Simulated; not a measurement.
# Sb2NdNi2, r2SCAN +U: a self-consistent calculation at fixed positions

Program: an electronic-structure code (development build), plane waves with its own PAW datasets. The cell is strained, with displaced atoms. It was generated, and needn't be a real material.

## Input

Lengths are in Å, energies in eV and positions fractional. Keys for the starting density, mixing and convergence are left out.

```yaml
crystal:
  lattice:
    - [0.010729, 4.393555, -0.030669]
    - [4.379708, 0.010729, 0.001543]
    - [2.19344, 2.237506, -5.05159]
  atoms:
    - { symbol: Sb, position: [0.39387, 0.391546, 0.233041] }
    - { symbol: Sb, position: [0.628542, 0.651493, 0.792586] }
    - { symbol: Nd, position: [0.89415, 0.021375, 0.059527] }
    - { symbol: Ni, position: [0.686637, 0.234035, 0.519638] }
    - { symbol: Ni, position: [0.244919, 0.723539, 0.498403] }
kpoints:
  mp_grid: { grid: [5, 5, 4], shift: [0.0, 0.5, 0.5] }
magnetization:
  spin_polarized: true
scf:
  occupations: { method: fermi_dirac }
hamiltonian:
  pseudopotentials: { kind: paw }
  xc: r2scan
  hubbard:
    projectors: atomic
    sites:
      - { species: Nd, l: f, u_eff: 3.39 }
      - { species: Ni, l: d, u_eff: 2.59 }
basis:
  ecutwfc: 500
```

## Result

- Free energy: -32031.2051 eV per cell, -6406.2410 eV per atom (its zero depends on the PAW datasets)
- Energy extrapolated to zero smearing: -32031.1792 eV per cell
- Valence electrons: 80
- k-points at the start of the run: 50
- Spin: collinear
- Total spin moment of the cell: about 3.1 μB

Electrons near each atom are the smooth valence density's integral over a sphere (radii in Å: Sb 1.40, Nd 1.40, Ni 1.38). The spheres may overlap, only waves up to 11 Å⁻¹ are summed, and the values aren't ionic charges. The spin moments are the program's own, from other spheres that don't overlap.

| Atom | Electrons | Spin moment, μB |
|---|---|---|
| Sb 1 | 13.78 | -0.01 |
| Sb 2 | 13.70 | -0.01 |
| Nd 3 | 11.54 | 3.04 |
| Ni 4 | 17.79 | -0.04 |
| Ni 5 | 17.76 | -0.04 |

Long-wave Fourier components of the smooth valence density, as its integral over the cell times exp(-iG·r), in electrons:

| h k l | d, Å | Re | Im |
|---|---|---|---|
| 0 0 1 | 5.037 | -18.4 | -2.29 |
| 1 0 1 | 4.048 | -5.27 | 5.78 |
| 0 1 0 | 4.018 | -7.08 | 0.68 |
| 0 1 1 | 4.015 | -7.23 | -0.13 |
| 1 0 0 | 4.006 | -14.7 | 5.39 |
| 1 1 1 | 3.109 | -2.66 | -12.1 |
| 1 -1 0 | 3.094 | -4.38 | 3.82 |
| 1 0 2 | 2.686 | 11.2 | -2.20 |
| 0 1 -1 | 2.666 | 13.9 | 0.64 |
| 0 1 2 | 2.664 | 4.81 | -6.03 |
| 1 1 2 | 2.657 | 35.6 | 2.88 |
| 1 0 -1 | 2.650 | 17.1 | 6.47 |
| 1 -1 1 | 2.649 | 32.1 | 2.87 |
| 1 1 0 | 2.635 | 28.7 | 11.3 |

This state isn't known to be the ground state. An open f shell has many self-consistent states, and a run often ends in a higher one.
